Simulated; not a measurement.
# K6B2P4, a composed functional: a self-consistent calculation at fixed positions

Program: an electronic-structure code (development build), plane waves with its own PAW datasets. The cell is a slab in vacuum. It was generated, and needn't be a real material.

## Input

Lengths are in Å, energies in eV and positions fractional. Keys for the starting density, mixing and convergence are left out.

```yaml
crystal:
  lattice:
    - [6.459056, 0.0, 0.0]
    - [-2.331378, -8.733296, 0.0]
    - [0.0, 0.0, 16.469885]
  atoms:
    - { symbol: K, position: [0.246025, 0.45633, 0.055088] }
    - { symbol: K, position: [0.811283, 0.869512, 0.279352] }
    - { symbol: K, position: [0.717106, 0.352797, 0.313292] }
    - { symbol: K, position: [0.139676, 0.933962, 0.101511] }
    - { symbol: B, position: [0.231288, 0.104171, 0.270086] }
    - { symbol: B, position: [0.692754, 0.694255, 0.105047] }
    - { symbol: K, position: [0.65075, 0.189575, 0.133269] }
    - { symbol: K, position: [0.297825, 0.620007, 0.241465] }
    - { symbol: P, position: [0.104841, 0.240112, 0.223216] }
    - { symbol: P, position: [0.368855, 0.98446, 0.313544] }
    - { symbol: P, position: [0.83302, 0.578863, 0.141278] }
    - { symbol: P, position: [0.595878, 0.823625, 0.053714] }
kpoints:
  mp_grid: { grid: [3, 2, 1], shift: [0.5, 0.0, 0.0] }
magnetization:
  spin_polarized: false
scf:
  occupations: { method: fermi_dirac }
  lower_state_search: "off"
hamiltonian:
  pseudopotentials: { kind: paw }
  xc:
    exchange: { pbe: { weight: 1.0, kappa: 1.07, mu: 0.1321 } }
    correlation: lda
basis:
  ecutwfc: 420
```

## Result

- Free energy: -12558.1505 eV per cell, -1046.5125 eV per atom (its zero depends on the PAW datasets)
- Energy extrapolated to zero smearing: -12558.1479 eV per cell
- Valence electrons: 80
- k-points at the start of the run: 4
- Spin: not polarised

Electrons near each atom are the smooth valence density's integral over a sphere (radii in Å: K 1.40, B 1.15, P 1.39). The spheres may overlap, only waves up to 11 Å⁻¹ are summed, and the values aren't ionic charges.

| Atom | Electrons |
|---|---|
| K 1 | 7.81 |
| K 2 | 7.83 |
| K 3 | 7.82 |
| K 4 | 7.84 |
| B 5 | 3.11 |
| B 6 | 3.40 |
| K 7 | 7.83 |
| K 8 | 7.83 |
| P 9 | 4.67 |
| P 10 | 4.73 |
| P 11 | 4.87 |
| P 12 | 4.77 |

Long-wave Fourier components of the smooth valence density, as the integral over the cell of the density times exp(-iG·r), in electrons:

| h k l | d, Å | Re | Im |
|---|---|---|---|
| 0 0 1 | 16.470 | 25.2 | -59.6 |
| 0 1 0 | 8.733 | 1.80 | 1.85 |
| 0 0 2 | 8.235 | -20.5 | -20.8 |
| 0 1 1 | 7.716 | -2.56 | 1.37 |
| 0 1 -1 | 7.716 | -2.05 | 6.75 |
| 1 0 0 | 6.240 | -1.86 | 0.18 |
| 0 1 2 | 5.991 | -0.18 | 3.86 |
| 0 1 -2 | 5.991 | -5.73 | 1.11 |
| 1 -1 0 | 5.840 | -0.31 | 0.60 |
| 1 0 1 | 5.836 | 2.06 | -3.97 |
| 1 0 -1 | 5.836 | -2.05 | -4.50 |
| 1 -1 1 | 5.504 | 0.74 | 6.14 |
| 1 -1 -1 | 5.504 | 4.76 | 3.55 |
| 0 0 3 | 5.490 | 4.67 | -1.47 |

This state isn't known to be the ground state.
